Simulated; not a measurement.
# TlSi, a composed functional: a self-consistent calculation at fixed positions

Program: an electronic-structure code (development build), plane waves with its own PAW datasets. The cell is a known structure type with other elements put in, at an estimated volume. It was generated, and needn't be a real material.

## Input

Lengths are in Å, energies in eV and positions fractional. Keys for the starting density, mixing and convergence are left out.

```yaml
crystal:
  lattice:
    - [4.292152, 0.0, 0.0]
    - [0.0, 4.292152, 0.0]
    - [0.0, 0.0, 4.292152]
  atoms:
    - { symbol: Tl, position: [0.0, 0.0, 0.0] }
    - { symbol: Si, position: [0.5, 0.5, 0.5] }
kpoints:
  mp_grid: { grid: [3, 3, 3], shift: [0, 0, 0] }
magnetization:
  spin_polarized: false
scf:
  occupations: { method: fermi_dirac }
hamiltonian:
  pseudopotentials: { kind: paw }
  xc:
    exchange: pbe
    correlation: pbe
    exx: { coeff: 0.449, omega: 0.168 }
basis:
  ecutwfc: 420
```

## Result

The hybrid ran on the mesh above. Its free energy and density were then corrected to a 4×4×4 mesh, by adding the change that a PBE run showed between the two meshes.

- Free energy: -12083.9657 eV per cell, -6041.9828 eV per atom (its zero depends on the PAW datasets)
- Valence electrons: 17
- k-points at the start of the run: 4
- Spin: not polarised

Electrons near each atom are the smooth valence density's integral over a sphere (radii in Å: Tl 1.40, Si 1.40). The spheres may overlap, only waves up to 11 Å⁻¹ are summed, and the values aren't ionic charges.

| Atom | Electrons |
|---|---|
| Tl 1 | 11.10 |
| Si 2 | 2.49 |

Long-wave Fourier components of the smooth valence density, as its integral over the cell times exp(-iG·r), in electrons:

| h k l | d, Å | Re | Im |
|---|---|---|---|
| 0 0 1 | 4.292 | 7.25 | 0.00 |
| 0 1 0 | 4.292 | 7.25 | 0.00 |
| 1 0 0 | 4.292 | 7.25 | 0.00 |
| 0 1 1 | 3.035 | 7.89 | 0.00 |
| 0 1 -1 | 3.035 | 7.89 | 0.00 |
| 1 0 1 | 3.035 | 7.89 | 0.00 |
| 1 0 -1 | 3.035 | 7.89 | 0.00 |
| 1 1 0 | 3.035 | 7.89 | 0.00 |
| 1 -1 0 | 3.035 | 7.89 | 0.00 |
| 1 1 1 | 2.478 | 5.14 | 0.00 |
| 1 1 -1 | 2.478 | 5.14 | 0.00 |
| 1 -1 1 | 2.478 | 5.14 | 0.00 |
| 1 -1 -1 | 2.478 | 5.14 | 0.00 |
| 0 0 2 | 2.146 | 4.57 | 0.00 |

This state isn't known to be the ground state.
